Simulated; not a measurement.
# Mn2K2P2, r2SCAN: a self-consistent calculation at fixed positions

Program: an electronic-structure code (development build), plane waves with its own PAW datasets. The cell is strained, with displaced atoms. It was generated, and needn't be a real material.

## Input

Lengths are in Å, energies in eV and positions fractional. Keys for the starting density, mixing and convergence are left out.

```yaml
crystal:
  lattice:
    - [4.236532, 0.014913, -0.008291]
    - [0.014913, 4.278063, 0.045069]
    - [-0.014871, 0.080839, 7.550605]
  atoms:
    - { symbol: Mn, position: [0.966762, 0.024909, 0.005375] }
    - { symbol: Mn, position: [0.468751, 0.462389, 0.005421] }
    - { symbol: K, position: [0.512348, 0.008693, 0.629473] }
    - { symbol: K, position: [0.026334, 0.499714, 0.358635] }
    - { symbol: P, position: [0.496031, 0.977552, 0.206257] }
    - { symbol: P, position: [0.02716, 0.470629, 0.810835] }
kpoints:
  mp_grid: { grid: [4, 4, 3], shift: [0.0, 0.5, 0.5] }
magnetization:
  spin_polarized: false
scf:
  occupations: { method: gaussian, width: 0.1219 }
  lower_state_search: "off"
hamiltonian:
  pseudopotentials: { kind: paw }
  xc: r2scan
basis:
  ecutwfc: 500
```

## Result

- Free energy: -12409.7032 eV per cell, -2068.2839 eV per atom (its zero depends on the PAW datasets)
- Energy extrapolated to zero smearing: -12409.6716 eV per cell
- Valence electrons: 58
- k-points at the start of the run: 24
- Spin: not polarised

Electrons near each atom are the smooth valence density's integral over a sphere (radii in Å: Mn 1.40, K 1.40, P 1.39). The spheres may overlap, only waves up to 11 Å⁻¹ are summed, and the values aren't ionic charges.

| Atom | Electrons |
|---|---|
| Mn 1 | 14.23 |
| Mn 2 | 14.24 |
| K 3 | 7.87 |
| K 4 | 7.89 |
| P 5 | 4.43 |
| P 6 | 4.47 |

Long-wave Fourier components of the smooth valence density, as the integral over the cell of the density times exp(-iG·r), in electrons:

| h k l | d, Å | Re | Im |
|---|---|---|---|
| 0 0 1 | 7.549 | 20.5 | -1.51 |
| 0 1 0 | 4.277 | 0.22 | -5.35 |
| 1 0 0 | 4.236 | -0.15 | -1.03 |
| 0 0 2 | 3.775 | 17.3 | -1.22 |
| 0 1 1 | 3.756 | 0.48 | -0.48 |
| 1 0 -1 | 3.701 | 1.34 | 4.16 |
| 1 0 1 | 3.688 | -0.15 | -3.64 |
| 0 1 -1 | 3.688 | -1.28 | -8.41 |
| 1 1 0 | 3.021 | 6.13 | 6.09 |
| 1 -1 0 | 2.999 | 6.50 | 5.15 |
| 0 1 2 | 2.861 | 0.44 | -15.2 |
| 1 0 -2 | 2.824 | -1.82 | -10.6 |
| 1 1 1 | 2.816 | 24.4 | 3.34 |
| 1 0 2 | 2.813 | 0.82 | 11.5 |

This state isn't known to be the ground state. Spin polarisation was switched off, and a magnetic state may lie much lower.
